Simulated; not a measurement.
# PbGeS4Li2, PBE: a self-consistent calculation at fixed positions

Program: an electronic-structure code (development build), plane waves with its own PAW datasets. The cell matches entry 4002652 of the Crystallography Open Database, at 1.022 times its volume per atom.

## Input

Lengths are in Å, energies in eV and positions fractional. Keys for the starting density, mixing and convergence are left out.

```yaml
crystal:
  lattice:
    - [-3.284652, 3.284652, 3.908053]
    - [3.284652, -3.284652, 3.908053]
    - [3.284652, 3.284652, -3.908053]
  atoms:
    - { symbol: Pb, position: [0.0, 0.0, 0.0] }
    - { symbol: Ge, position: [0.5, 0.5, 0.0] }
    - { symbol: S, position: [0.4654, 0.4654, 0.606] }
    - { symbol: S, position: [0.5346, 0.1406, 0.0] }
    - { symbol: S, position: [0.8594, 0.8594, 0.394] }
    - { symbol: S, position: [0.1406, 0.5346, 0.0] }
    - { symbol: Li, position: [0.75, 0.25, 0.5] }
    - { symbol: Li, position: [0.25, 0.75, 0.5] }
kpoints:
  mp_grid: { grid: [4, 4, 4], shift: [0.0, 0.0, 0.0] }
magnetization:
  spin_polarized: false
scf:
  occupations: { method: fermi_dirac }
  lower_state_search: "off"
hamiltonian:
  pseudopotentials: { kind: paw }
  xc: pbe
basis:
  ecutwfc: 420
```

## Result

- Free energy: -20225.6083 eV per cell, -2528.2010 eV per atom (its zero depends on the PAW datasets)
- Energy extrapolated to zero smearing: -20225.6083 eV per cell
- Valence electrons: 58
- k-points at the start of the run: 13
- Spin: not polarised

Electrons near each atom are the smooth valence density's integral over a sphere (radii in Å: Pb 1.40, Ge 1.40, S 1.32, Li 1.40). The spheres may overlap, only waves up to 11 Å⁻¹ are summed, and the values aren't ionic charges.

| Atom | Electrons |
|---|---|
| Pb 1 | 11.75 |
| Ge 2 | 13.38 |
| S 3 | 5.36 |
| S 4 | 5.36 |
| S 5 | 5.36 |
| S 6 | 5.36 |
| Li 7 | 2.80 |
| Li 8 | 2.80 |

Long-wave Fourier components of the smooth valence density, as its integral over the cell times exp(-iG·r), in electrons:

| h k l | d, Å | Re | Im |
|---|---|---|---|
| 0 1 0 | 5.029 | -4.23 | 0.00 |
| 0 1 -1 | 5.029 | -4.23 | 0.00 |
| 1 0 0 | 5.029 | -4.23 | 0.00 |
| 1 0 -1 | 5.029 | -4.23 | 0.00 |
| 0 0 1 | 4.645 | 19.1 | 0.00 |
| 1 -1 0 | 4.645 | 19.1 | 0.00 |
| 1 1 -1 | 3.908 | 9.03 | 0.00 |
| 1 -1 1 | 3.285 | 12.3 | 0.00 |
| 1 -1 -1 | 3.285 | 12.3 | 0.00 |
| 0 2 -1 | 2.990 | 20.2 | -8.47 |
| 1 1 0 | 2.990 | 20.2 | 8.47 |
| 1 1 -2 | 2.990 | 20.2 | 8.47 |
| 2 0 -1 | 2.990 | 20.2 | -8.47 |
| 0 1 1 | 2.750 | -1.09 | -4.59 |

This state isn't known to be the ground state.
